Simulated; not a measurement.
# Ba5F30Cr5, revPBE: a self-consistent calculation at fixed positions

Program: an electronic-structure code (development build), plane waves with its own PAW datasets. The cell is a slab in vacuum. It was generated, and needn't be a real material.

## Input

Lengths are in Å, energies in eV and positions fractional. Keys for the starting density, mixing and convergence are left out.

```yaml
crystal:
  lattice:
    - [4.785476, 0.0, 0.0]
    - [-1.281917, -6.240726, 0.0]
    - [0.0, 0.0, 28.449198]
  atoms:
    - { symbol: Ba, position: [0.497995, 0.740804, 0.063712] }
    - { symbol: Ba, position: [0.501035, 0.240744, 0.189772] }
    - { symbol: Ba, position: [0.514252, 0.744164, 0.321196] }
    - { symbol: Ba, position: [0.538218, 0.271149, 0.442371] }
    - { symbol: Ba, position: [0.519499, 0.762123, 0.569128] }
    - { symbol: F, position: [0.268144, 0.341374, 0.110608] }
    - { symbol: F, position: [0.25833, 0.836129, 0.233431] }
    - { symbol: F, position: [0.274058, 0.357908, 0.362773] }
    - { symbol: F, position: [0.29413, 0.847214, 0.487832] }
    - { symbol: F, position: [0.30576, 0.341331, 0.614721] }
    - { symbol: F, position: [0.910429, 0.526426, 0.061047] }
    - { symbol: F, position: [0.916753, 0.026626, 0.192013] }
    - { symbol: F, position: [0.923132, 0.516897, 0.321316] }
    - { symbol: F, position: [0.944689, 0.013401, 0.444295] }
    - { symbol: F, position: [0.940333, 0.525754, 0.572382] }
    - { symbol: F, position: [0.243804, 0.32836, 0.019317] }
    - { symbol: F, position: [0.275425, 0.849391, 0.143135] }
    - { symbol: F, position: [0.270294, 0.326636, 0.274068] }
    - { symbol: F, position: [0.29853, 0.830739, 0.400703] }
    - { symbol: F, position: [0.292734, 0.377344, 0.524134] }
    - { symbol: F, position: [0.771783, 0.192297, 0.0163] }
    - { symbol: F, position: [0.735512, 0.678542, 0.145555] }
    - { symbol: F, position: [0.752664, 0.180781, 0.271073] }
    - { symbol: F, position: [0.765837, 0.676344, 0.395896] }
    - { symbol: F, position: [0.77089, 0.180801, 0.525402] }
    - { symbol: F, position: [0.746889, 0.164914, 0.110238] }
    - { symbol: F, position: [0.754844, 0.698891, 0.235738] }
    - { symbol: F, position: [0.741817, 0.174602, 0.359672] }
    - { symbol: F, position: [0.753932, 0.686576, 0.492082] }
    - { symbol: F, position: [0.79322, 0.187959, 0.616022] }
    - { symbol: F, position: [0.086755, 0.985157, 0.06428] }
    - { symbol: F, position: [0.114201, 0.518106, 0.192091] }
    - { symbol: F, position: [0.106356, 0.013199, 0.316838] }
    - { symbol: F, position: [0.15002, 0.519164, 0.446888] }
    - { symbol: F, position: [0.153466, 0.014091, 0.56831] }
    - { symbol: Cr, position: [0.002472, 0.246959, 0.064848] }
    - { symbol: Cr, position: [0.009844, 0.74808, 0.190492] }
    - { symbol: Cr, position: [0.024883, 0.250303, 0.319149] }
    - { symbol: Cr, position: [0.003377, 0.759882, 0.439321] }
    - { symbol: Cr, position: [0.053291, 0.254947, 0.571172] }
kpoints:
  mp_grid: { grid: [4, 3, 1], shift: [0.5, 0.5, 0.0] }
magnetization:
  spin_polarized: false
scf:
  occupations: { method: fermi_dirac }
  lower_state_search: "off"
hamiltonian:
  pseudopotentials: { kind: paw }
  xc: revpbe
basis:
  ecutwfc: 420
```

## Result

- Free energy: -71012.9346 eV per cell, -1775.3234 eV per atom (its zero depends on the PAW datasets)
- Energy extrapolated to zero smearing: -71012.0389 eV per cell
- Valence electrons: 330
- k-points at the start of the run: 6
- Spin: not polarised

Electrons near each atom are the smooth valence density's integral over a sphere (radii in Å: Ba 1.40, F 0.96, Cr 1.40). The spheres may overlap, only waves up to 11 Å⁻¹ are summed, and the values aren't ionic charges.

| Atom | Electrons |
|---|---|
| Ba 1 | 7.31 |
| Ba 2 | 7.34 |
| Ba 3 | 7.34 |
| Ba 4 | 7.32 |
| Ba 5 | 7.32 |
| F 6 | 6.74 |
| F 7 | 6.78 |
| F 8 | 6.78 |
| F 9 | 6.72 |
| F 10 | 6.73 |
| F 11 | 6.73 |
| F 12 | 6.73 |
| F 13 | 6.75 |
| F 14 | 6.79 |
| F 15 | 6.72 |
| F 16 | 6.74 |
| F 17 | 6.73 |
| F 18 | 6.77 |
| F 19 | 6.77 |
| F 20 | 6.74 |
| F 21 | 6.72 |
| F 22 | 6.74 |
| F 23 | 6.72 |
| F 24 | 6.81 |
| F 25 | 6.72 |
| F 26 | 6.75 |
| F 27 | 6.76 |
| F 28 | 6.77 |
| F 29 | 6.72 |
| F 30 | 6.71 |
| F 31 | 6.75 |
| F 32 | 6.82 |
| F 33 | 6.83 |
| F 34 | 6.74 |
| F 35 | 6.79 |
| Cr 36 | 15.75 |
| Cr 37 | 16.26 |
| Cr 38 | 16.45 |
| Cr 39 | 15.92 |
| Cr 40 | 15.85 |

Long-wave Fourier components of the smooth valence density, as its integral over the cell times exp(-iG·r), in electrons:

| h k l | d, Å | Re | Im |
|---|---|---|---|
| 0 0 1 | 28.449 | -62.7 | -139 |
| 0 0 2 | 14.225 | 42.0 | -45.6 |
| 0 0 3 | 9.483 | -16.1 | -6.57 |
| 0 0 4 | 7.112 | -7.85 | -44.5 |
| 0 1 0 | 6.241 | -1.88 | -25.2 |
| 0 1 1 | 6.096 | 14.2 | -7.92 |
| 0 1 -1 | 6.096 | -9.65 | -3.47 |
| 0 1 2 | 5.715 | -20.1 | -13.6 |
| 0 1 -2 | 5.715 | 14.1 | -12.4 |
| 0 0 5 | 5.690 | 18.9 | -6.36 |
| 0 1 3 | 5.213 | 13.6 | -49.7 |
| 0 1 -3 | 5.213 | -22.4 | -49.2 |
| 0 0 6 | 4.742 | -16.9 | -16.3 |
| 0 1 4 | 4.691 | -67.9 | 12.3 |

This state isn't known to be the ground state.
